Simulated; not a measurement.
# Re2F12Rb4, r2SCAN: a self-consistent calculation at fixed positions

Program: an electronic-structure code (development build), plane waves with its own PAW datasets. The cell is strained, with displaced atoms. It was generated, and needn't be a real material.

## Input

Lengths are in Å, energies in eV and positions fractional. Keys for the starting density, mixing and convergence are left out.

```yaml
crystal:
  lattice:
    - [3.037702, 5.256019, -0.000378]
    - [-3.034291, 5.253705, 4.77751]
    - [3.023587, -5.248214, 4.764671]
  atoms:
    - { symbol: Re, position: [0.025017, 0.999369, 0.017656] }
    - { symbol: Re, position: [0.997577, 0.506901, 0.509704] }
    - { symbol: F, position: [0.315827, 0.031334, 0.186395] }
    - { symbol: F, position: [0.3301, 0.536425, 0.680104] }
    - { symbol: F, position: [0.845291, 0.78037, 0.47269] }
    - { symbol: F, position: [0.8301, 0.274115, 0.936146] }
    - { symbol: F, position: [0.843381, 0.042093, 0.196369] }
    - { symbol: F, position: [0.848718, 0.52657, 0.678067] }
    - { symbol: F, position: [0.170813, 0.465511, 0.304624] }
    - { symbol: F, position: [0.155241, 0.954582, 0.81039] }
    - { symbol: F, position: [0.176484, 0.722135, 0.052956] }
    - { symbol: F, position: [0.141324, 0.234264, 0.546047] }
    - { symbol: F, position: [0.657451, 0.48328, 0.305706] }
    - { symbol: F, position: [0.671931, 0.974518, 0.796368] }
    - { symbol: Rb, position: [0.319047, 0.7974, 0.464974] }
    - { symbol: Rb, position: [0.347685, 0.31461, 0.993002] }
    - { symbol: Rb, position: [0.680517, 0.680068, 0.017523] }
    - { symbol: Rb, position: [0.667666, 0.198651, 0.524242] }
kpoints:
  mp_grid: { grid: [4, 3, 3], shift: [0.0, 0.0, 0.0] }
magnetization:
  spin_polarized: false
scf:
  occupations: { method: tetrahedron }
  lower_state_search: "off"
hamiltonian:
  pseudopotentials: { kind: paw }
  xc: r2scan
basis:
  ecutwfc: 500
```

## Result

- Free energy: -44600.5897 eV per cell, -2477.8105 eV per atom (its zero depends on the PAW datasets)
- Valence electrons: 150
- k-points at the start of the run: 19
- Spin: not polarised

Electrons near each atom are the smooth valence density's integral over a sphere (radii in Å: Re 1.40, F 0.96, Rb 1.40). The spheres may overlap, only waves up to 11 Å⁻¹ are summed, and the values aren't ionic charges.

| Atom | Electrons |
|---|---|
| Re 1 | 14.02 |
| Re 2 | 14.04 |
| F 3 | 6.81 |
| F 4 | 6.73 |
| F 5 | 6.73 |
| F 6 | 6.71 |
| F 7 | 6.73 |
| F 8 | 6.82 |
| F 9 | 6.71 |
| F 10 | 6.74 |
| F 11 | 6.73 |
| F 12 | 6.73 |
| F 13 | 6.71 |
| F 14 | 6.68 |
| Rb 15 | 7.46 |
| Rb 16 | 7.45 |
| Rb 17 | 7.44 |
| Rb 18 | 7.45 |

Long-wave Fourier components of the smooth valence density, as the integral over the cell of the density times exp(-iG·r), in electrons:

| h k l | d, Å | Re | Im |
|---|---|---|---|
| 0 1 0 | 7.071 | -2.14 | 0.81 |
| 0 0 1 | 7.053 | -1.45 | -0.77 |
| 1 0 0 | 5.258 | 26.2 | -1.93 |
| 1 1 -1 | 5.253 | 26.3 | -0.20 |
| 0 1 -1 | 5.250 | 27.6 | 0.00 |
| 1 0 -1 | 5.122 | 1.78 | -3.50 |
| 1 1 0 | 5.122 | 4.71 | -0.19 |
| 0 1 1 | 4.771 | 28.8 | -1.88 |
| 1 -1 0 | 3.670 | -0.43 | -1.41 |
| 1 2 -1 | 3.667 | 3.32 | -0.22 |
| 1 0 1 | 3.665 | -5.24 | -1.51 |
| 1 1 -2 | 3.663 | -2.57 | -3.05 |
| 1 -1 -1 | 3.536 | 20.2 | 0.80 |
| 0 2 0 | 3.535 | 24.2 | -1.32 |

This state isn't known to be the ground state.
